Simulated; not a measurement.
# YbO6ReBa2, PBE +U: a self-consistent calculation at fixed positions

Program: an electronic-structure code (development build), plane waves with its own PAW datasets. The cell is a known structure type with other elements put in, at an estimated volume. It was generated, and needn't be a real material.

## Input

Lengths are in Å, energies in eV and positions fractional. Keys for the starting density, mixing and convergence are left out.

```yaml
crystal:
  lattice:
    - [0.0, 4.23586531, 4.23586531]
    - [4.23586531, 0.0, 4.23586531]
    - [4.23586531, 4.23586531, 0.0]
  atoms:
    - { symbol: Yb, position: [0.5, 0.5, 0.5], spin: 1.0 }
    - { symbol: O, position: [0.75, 0.25, 0.25] }
    - { symbol: O, position: [0.25, 0.75, 0.25] }
    - { symbol: O, position: [0.25, 0.75, 0.75] }
    - { symbol: O, position: [0.75, 0.25, 0.75] }
    - { symbol: O, position: [0.25, 0.25, 0.75] }
    - { symbol: O, position: [0.75, 0.75, 0.25] }
    - { symbol: Re, position: [0.0, 0.0, 0.0], spin: -2.0 }
    - { symbol: Ba, position: [0.25, 0.25, 0.25] }
    - { symbol: Ba, position: [0.75, 0.75, 0.75] }
kpoints:
  mp_grid: { grid: [4, 4, 4], shift: [0.0, 0.0, 0.0] }
magnetization:
  spin_polarized: true
scf:
  occupations: { method: fermi_dirac }
hamiltonian:
  pseudopotentials: { kind: paw }
  xc: pbe
  hubbard:
    projectors: all-electron-ortho-atomic
    sites:
      - { species: Re, l: d, u_eff: 3.68 }
      - { species: Yb, l: f, u_eff: 2.93 }
      - { species: O, l: p, u_eff: 4.39 }
basis:
  ecutwfc: 420
```

## Result

- Free energy: -39961.8307 eV per cell, -3996.1831 eV per atom (its zero depends on the PAW datasets)
- Energy extrapolated to zero smearing: -39961.8231 eV per cell
- Valence electrons: 95
- k-points at the start of the run: 36 (the crystal's symmetry wasn't imposed)
- Spin: collinear
- Total spin moment of the cell: about -1.0 μB

Electrons near each atom are the smooth valence density's integral over a sphere (radii in Å: Yb 1.40, O 0.95, Re 1.40, Ba 1.40). The spheres may overlap, only waves up to 11 Å⁻¹ are summed, and the values aren't ionic charges. The spin moments are the program's own, from other spheres that don't overlap.

| Atom | Electrons | Spin moment, μB |
|---|---|---|
| Yb 1 | 22.48 | 0.96 |
| O 2 | 5.72 | 0.01 |
| O 3 | 5.73 | 0.00 |
| O 4 | 5.72 | 0.01 |
| O 5 | 5.73 | 0.00 |
| O 6 | 5.73 | 0.01 |
| O 7 | 5.73 | 0.01 |
| Re 8 | 13.26 | -1.27 |
| Ba 9 | 7.34 | 0.00 |
| Ba 10 | 7.34 | 0.00 |

Long-wave Fourier components of the smooth valence density, as its integral over the cell times exp(-iG·r), in electrons:

| h k l | d, Å | Re | Im |
|---|---|---|---|
| 0 0 1 | 4.891 | -8.82 | 0.00 |
| 0 1 0 | 4.891 | -8.82 | 0.00 |
| 1 0 0 | 4.891 | -8.80 | 0.00 |
| 1 1 1 | 4.891 | -8.82 | 0.00 |
| 0 1 1 | 4.236 | 29.2 | 0.00 |
| 1 0 1 | 4.236 | 29.2 | 0.00 |
| 1 1 0 | 4.236 | 29.2 | 0.00 |
| 0 1 -1 | 2.995 | 21.8 | 0.00 |
| 1 0 -1 | 2.995 | 21.9 | 0.00 |
| 1 1 2 | 2.995 | 21.8 | 0.00 |
| 1 2 1 | 2.995 | 21.8 | 0.00 |
| 1 -1 0 | 2.995 | 21.9 | 0.00 |
| 2 1 1 | 2.995 | 21.9 | 0.00 |
| 0 1 2 | 2.554 | -8.04 | 0.00 |

This state isn't known to be the ground state.
